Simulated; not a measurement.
# Co2O5CBaPr, PBE: a self-consistent calculation at fixed positions

Program: an electronic-structure code (development build), plane waves with its own PAW datasets. The cell is a crystal's, with a point defect. It was generated, and needn't be a real material.

## Input

Lengths are in Å, energies in eV and positions fractional. Keys for the starting density, mixing and convergence are left out.

```yaml
crystal:
  lattice:
    - [3.803114, 0.070909, 0.05237]
    - [0.070909, 3.890503, 0.086327]
    - [0.102263, 0.168572, 7.672057]
  atoms:
    - { symbol: Co, position: [0.493685, 0.490081, 0.230807] }
    - { symbol: Co, position: [0.493968, 0.534566, 0.744027] }
    - { symbol: O, position: [0.53659, 0.020665, 0.23623] }
    - { symbol: O, position: [0.963267, 0.448334, 0.222924] }
    - { symbol: O, position: [0.517571, 0.998437, 0.774275] }
    - { symbol: C, position: [0.97884, 0.510929, 0.785347] }
    - { symbol: Ba, position: [0.023834, 0.006052, 0.013397] }
    - { symbol: Pr, position: [0.999573, 0.939263, 0.51925] }
    - { symbol: O, position: [0.51912, 0.541205, 0.99584] }
    - { symbol: O, position: [0.477387, 0.506448, 0.487786] }
kpoints:
  mp_grid: { grid: [5, 5, 3], shift: [0.5, 0.5, 0.0] }
magnetization:
  spin_polarized: false
scf:
  occupations: { method: fermi_dirac }
  lower_state_search: "off"
hamiltonian:
  pseudopotentials: { kind: paw }
  xc: pbe
basis:
  ecutwfc: 420
```

## Result

- Free energy: -26222.1353 eV per cell, -2622.2135 eV per atom (its zero depends on the PAW datasets)
- Energy extrapolated to zero smearing: -26221.8514 eV per cell
- Valence electrons: 91
- k-points at the start of the run: 38
- Spin: not polarised

Electrons near each atom are the smooth valence density's integral over a sphere (radii in Å: Co 1.39, O 0.95, C 1.06, Ba 1.40, Pr 1.40). The spheres may overlap, only waves up to 11 Å⁻¹ are summed, and the values aren't ionic charges.

| Atom | Electrons |
|---|---|
| Co 1 | 18.02 |
| Co 2 | 17.83 |
| O 3 | 5.66 |
| O 4 | 5.69 |
| O 5 | 5.64 |
| C 6 | 3.62 |
| Ba 7 | 7.66 |
| Pr 8 | 10.30 |
| O 9 | 5.68 |
| O 10 | 5.63 |

Long-wave Fourier components of the smooth valence density, as its integral over the cell times exp(-iG·r), in electrons:

| h k l | d, Å | Re | Im |
|---|---|---|---|
| 0 0 1 | 7.665 | 1.85 | -1.66 |
| 0 1 0 | 3.886 | -22.8 | 4.26 |
| 0 0 2 | 3.832 | -22.1 | -5.80 |
| 1 0 0 | 3.800 | -27.3 | 1.31 |
| 0 1 1 | 3.528 | -9.36 | 0.51 |
| 1 0 1 | 3.440 | -1.91 | -0.58 |
| 0 1 -1 | 3.407 | 3.56 | -4.73 |
| 1 0 -1 | 3.370 | -4.25 | 2.52 |
| 0 1 2 | 2.790 | 19.8 | 5.04 |
| 1 1 0 | 2.767 | 25.3 | -1.16 |
| 1 0 2 | 2.734 | 24.9 | -1.99 |
| 0 1 -2 | 2.671 | 19.3 | 0.27 |
| 1 -1 0 | 2.669 | 23.8 | 2.87 |
| 1 0 -2 | 2.664 | 24.1 | -2.27 |

This state isn't known to be the ground state.
